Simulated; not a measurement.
# Pd4Zn4Eu4, a composed functional: a self-consistent calculation at fixed positions

Program: an electronic-structure code (development build), plane waves with its own PAW datasets. The cell is a known structure type with other elements put in, at an estimated volume. It was generated, and needn't be a real material.

## Input

Lengths are in Å, energies in eV and positions fractional. Keys for the starting density, mixing and convergence are left out.

```yaml
crystal:
  lattice:
    - [7.05057953, 0.0, 0.0]
    - [0.0, 4.21110394, 0.0]
    - [0.0, 0.0, 8.04581107]
  atoms:
    - { symbol: Pd, position: [0.1417, 0.25, 0.0623] }
    - { symbol: Pd, position: [0.3583, 0.75, 0.5623] }
    - { symbol: Pd, position: [0.6417, 0.25, 0.4377] }
    - { symbol: Pd, position: [0.8583, 0.75, 0.9377] }
    - { symbol: Zn, position: [0.2717, 0.25, 0.3741] }
    - { symbol: Zn, position: [0.2283, 0.75, 0.8741] }
    - { symbol: Zn, position: [0.7717, 0.25, 0.1259] }
    - { symbol: Zn, position: [0.7283, 0.75, 0.6259] }
    - { symbol: Eu, position: [0.0348, 0.25, 0.6771] }
    - { symbol: Eu, position: [0.4652, 0.75, 0.1771] }
    - { symbol: Eu, position: [0.5348, 0.25, 0.8229] }
    - { symbol: Eu, position: [0.9652, 0.75, 0.3229] }
kpoints:
  mp_grid: { grid: [3, 4, 3], shift: [0.5, 0.0, 0.0] }
magnetization:
  spin_polarized: false
scf:
  occupations: { method: fermi_dirac }
  lower_state_search: standard
hamiltonian:
  pseudopotentials: { kind: paw }
  xc: { exchange: r2scan, correlation: pbe }
basis:
  ecutwfc: 500
```

## Result

- Free energy: -76335.0881 eV per cell, -6361.2573 eV per atom (its zero depends on the PAW datasets)
- Energy extrapolated to zero smearing: -76334.8263 eV per cell
- Valence electrons: 188
- k-points at the start of the run: 12
- Spin: not polarised

Electrons near each atom are the smooth valence density's integral over a sphere (radii in Å: Pd 1.40, Zn 1.40, Eu 1.40). The spheres may overlap, only waves up to 11 Å⁻¹ are summed, and the values aren't ionic charges.

| Atom | Electrons |
|---|---|
| Pd 1 | 17.33 |
| Pd 2 | 17.33 |
| Pd 3 | 17.33 |
| Pd 4 | 17.33 |
| Zn 5 | 11.44 |
| Zn 6 | 11.44 |
| Zn 7 | 11.44 |
| Zn 8 | 11.44 |
| Eu 9 | 14.71 |
| Eu 10 | 14.71 |
| Eu 11 | 14.71 |
| Eu 12 | 14.71 |

Long-wave Fourier components of the smooth valence density, as its integral over the cell times exp(-iG·r), in electrons:

| h k l | d, Å | Re | Im |
|---|---|---|---|
| 1 0 1 | 5.303 | 16.7 | 0.00 |
| 1 0 -1 | 5.303 | 16.7 | 0.00 |
| 0 0 2 | 4.023 | 10.4 | 0.00 |
| 0 1 1 | 3.731 | -6.83 | 0.00 |
| 0 1 -1 | 3.731 | 6.83 | 0.00 |
| 2 0 0 | 3.525 | -6.97 | 0.00 |
| 1 0 2 | 3.494 | 0.18 | 0.00 |
| 1 0 -2 | 3.494 | -0.18 | 0.00 |
| 1 1 1 | 3.298 | -7.40 | 0.00 |
| 1 1 -1 | 3.298 | -7.40 | 0.00 |
| 1 -1 1 | 3.298 | 7.40 | 0.00 |
| 1 -1 -1 | 3.298 | 7.40 | 0.00 |
| 2 0 1 | 3.229 | 3.72 | 0.00 |
| 2 0 -1 | 3.229 | -3.72 | 0.00 |

This state isn't known to be the ground state.
